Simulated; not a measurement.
# AgO2In, B3LYP: a self-consistent calculation at fixed positions

Program: an electronic-structure code (development build), plane waves with its own PAW datasets. The cell matches entry 1509397 of the Crystallography Open Database, at 1.043 times its volume per atom.

## Input

Lengths are in Å, energies in eV and positions fractional. Keys for the starting density, mixing and convergence are left out.

```yaml
crystal:
  lattice:
    - [1.66149966, 0.95926659, 6.38134925]
    - [-1.66149966, 0.95926659, 6.38134925]
    - [0.0, -1.91853317, 6.38134925]
  atoms:
    - { symbol: Ag, position: [0.0, 0.0, 0.0] }
    - { symbol: O, position: [0.11, 0.11, 0.11] }
    - { symbol: O, position: [0.89, 0.89, 0.89] }
    - { symbol: In, position: [0.5, 0.5, 0.5] }
kpoints:
  mp_grid: { grid: [4, 4, 4], shift: [0, 0, 0] }
magnetization:
  spin_polarized: false
scf:
  occupations: { method: fermi_dirac }
hamiltonian:
  pseudopotentials: { kind: paw }
  xc: b3lyp
basis:
  ecutwfc: 420
```

## Result

The hybrid ran on the mesh above. Its free energy and density were then corrected to a 6×6×6 mesh, by adding the change that a BLYP run showed between the two meshes.

- Free energy: -14354.1327 eV per cell, -3588.5332 eV per atom (its zero depends on the PAW datasets)
- Valence electrons: 44
- k-points at the start of the run: 13
- Spin: not polarised

Electrons near each atom are the smooth valence density's integral over a sphere (radii in Å: Ag 1.40, O 0.95, In 1.40). The spheres may overlap, only waves up to 11 Å⁻¹ are summed, and the values aren't ionic charges.

| Atom | Electrons |
|---|---|
| Ag 1 | 18.07 |
| O 2 | 5.70 |
| O 3 | 5.70 |
| In 4 | 11.54 |

Long-wave Fourier components of the smooth valence density, as its integral over the cell times exp(-iG·r), in electrons:

| h k l | d, Å | Re | Im |
|---|---|---|---|
| 1 1 1 | 6.381 | 0.52 | 0.00 |
| 2 2 2 | 3.191 | 16.1 | 0.00 |
| 0 0 1 | 2.846 | 11.7 | 0.00 |
| 0 1 0 | 2.846 | 11.7 | 0.00 |
| 1 0 0 | 2.846 | 11.7 | 0.00 |
| 1 1 0 | 2.756 | 20.4 | 0.00 |
| 0 1 1 | 2.756 | 20.4 | 0.00 |
| 1 0 1 | 2.756 | 20.4 | 0.00 |
| 1 2 1 | 2.466 | 9.80 | 0.00 |
| 2 1 1 | 2.466 | 9.80 | 0.00 |
| 1 1 2 | 2.466 | 9.80 | 0.00 |
| 2 2 1 | 2.300 | -2.68 | 0.00 |
| 1 2 2 | 2.300 | -2.68 | 0.00 |
| 2 1 2 | 2.300 | -2.68 | 0.00 |

This state isn't known to be the ground state.
